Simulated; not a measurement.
# ScGa3, PBE: a self-consistent calculation at fixed positions

Program: an electronic-structure code (development build), plane waves with its own PAW datasets. The cell is strained, with displaced atoms. It was generated, and needn't be a real material.

## Input

Lengths are in Å, energies in eV and positions fractional. Keys for the starting density, mixing and convergence are left out.

```yaml
crystal:
  lattice:
    - [4.061625, -0.074086, 0.032926]
    - [-0.074086, 4.053199, -0.041201]
    - [0.032926, -0.041201, 4.249944]
  atoms:
    - { symbol: Sc, position: [0.975674, 0.030987, 0.952032] }
    - { symbol: Ga, position: [0.983884, 0.495424, 0.512547] }
    - { symbol: Ga, position: [0.499533, 0.98267, 0.513837] }
    - { symbol: Ga, position: [0.516799, 0.530324, 0.001069] }
kpoints:
  mp_grid: { grid: [5, 5, 4], shift: [0.0, 0.0, 0.5] }
magnetization:
  spin_polarized: false
scf:
  occupations: { method: fermi_dirac }
  lower_state_search: "off"
hamiltonian:
  pseudopotentials: { kind: paw }
  xc: pbe
basis:
  ecutwfc: 420
```

## Result

- Free energy: -13486.4351 eV per cell, -3371.6088 eV per atom (its zero depends on the PAW datasets)
- Energy extrapolated to zero smearing: -13486.3993 eV per cell
- Valence electrons: 50
- k-points at the start of the run: 50
- Spin: not polarised

Electrons near each atom are the smooth valence density's integral over a sphere (radii in Å: Sc 1.40, Ga 1.40). The spheres may overlap, only waves up to 11 Å⁻¹ are summed, and the values aren't ionic charges.

| Atom | Electrons |
|---|---|
| Sc 1 | 9.70 |
| Ga 2 | 12.06 |
| Ga 3 | 12.04 |
| Ga 4 | 12.07 |

Long-wave Fourier components of the smooth valence density, as its integral over the cell times exp(-iG·r), in electrons:

| h k l | d, Å | Re | Im |
|---|---|---|---|
| 0 0 1 | 4.249 | -2.81 | 4.13 |
| 1 0 0 | 4.059 | -2.64 | 3.34 |
| 0 1 0 | 4.051 | -2.57 | 1.27 |
| 0 1 -1 | 2.961 | -3.29 | -2.14 |
| 1 0 1 | 2.958 | -3.42 | 2.84 |
| 1 -1 0 | 2.921 | -3.12 | 3.18 |
| 1 0 -1 | 2.913 | -2.72 | -0.84 |
| 0 1 1 | 2.904 | -2.68 | 1.79 |
| 1 1 0 | 2.817 | -3.10 | -4.91 |
| 1 -1 1 | 2.436 | 27.9 | 2.15 |
| 1 -1 -1 | 2.379 | 28.5 | 1.99 |
| 1 1 -1 | 2.351 | 27.3 | -0.73 |
| 1 1 1 | 2.345 | 27.7 | -0.47 |
| 0 0 2 | 2.124 | 25.1 | -0.01 |

This state isn't known to be the ground state.
